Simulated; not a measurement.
# CH3, r2SCAN: a self-consistent calculation at fixed positions

Program: an electronic-structure code (development build), plane waves with its own PAW datasets. The system is an isolated atom, molecule or cluster in a periodic box.

## Input

Lengths are in Å, energies in eV and positions fractional. Keys for the starting density, mixing and convergence are left out.

```yaml
crystal:
  lattice:
    - [8.122788, 0.0, 0.0]
    - [0.0, 9.646371, 0.0]
    - [0.0, 0.0, 9.685639]
  atoms:
    - { symbol: C, position: [0.472517737, 0.508196707, 0.495442963], spin: 1.0 }
    - { symbol: H, position: [0.521164312, 0.537446224, 0.585386865] }
    - { symbol: H, position: [0.489216031, 0.416342292, 0.473465488] }
    - { symbol: H, position: [0.527482263, 0.583657708, 0.414613135] }
kpoints:
  mp_grid: { grid: [1, 1, 1], shift: [0.0, 0.0, 0.0] }
magnetization:
  spin_polarized: true
scf:
  occupations: { method: fermi_dirac, width: 0.0718 }
hamiltonian:
  pseudopotentials: { kind: paw }
  xc: r2scan
basis:
  ecutwfc: 500
```

## Result

- Free energy: -297.2618 eV per cell, -74.3155 eV per atom (its zero depends on the PAW datasets)
- Energy extrapolated to zero smearing: -297.2618 eV per cell
- Valence electrons: 7
- k-points at the start of the run: 1
- Spin: collinear
- Total spin moment of the cell: about 1.0 μB

Electrons near each atom are the smooth valence density's integral over a sphere (radii in Å: C 1.06, H 0.66). The spheres may overlap, only waves up to 11 Å⁻¹ are summed, and the values aren't ionic charges. The spin moments are the program's own, from other spheres that don't overlap.

| Atom | Electrons | Spin moment, μB |
|---|---|---|
| C 1 | 4.42 | 0.12 |
| H 2 | 1.00 | 0.00 |
| H 3 | 1.12 | 0.00 |
| H 4 | 0.80 | -0.01 |

Long-wave Fourier components of the smooth valence density, as its integral over the cell times exp(-iG·r), in electrons:

| h k l | d, Å | Re | Im |
|---|---|---|---|
| 0 0 1 | 9.686 | -6.40 | -0.27 |
| 0 1 0 | 9.646 | -6.40 | 0.43 |
| 1 0 0 | 8.123 | -6.43 | -0.48 |
| 0 1 1 | 6.835 | 5.91 | -0.13 |
| 0 1 -1 | 6.835 | 5.80 | -0.53 |
| 1 0 1 | 6.224 | 5.87 | 0.73 |
| 1 0 -1 | 6.224 | 5.90 | 0.23 |
| 1 1 0 | 6.213 | 5.80 | 0.07 |
| 1 -1 0 | 6.213 | 5.96 | 0.85 |
| 1 1 1 | 5.230 | -5.35 | -0.31 |
| 1 1 -1 | 5.230 | -5.29 | -0.01 |
| 1 -1 1 | 5.230 | -5.39 | -0.95 |
| 1 -1 -1 | 5.230 | -5.53 | -0.55 |
| 0 0 2 | 4.843 | 4.90 | 0.46 |

This state isn't known to be the ground state.
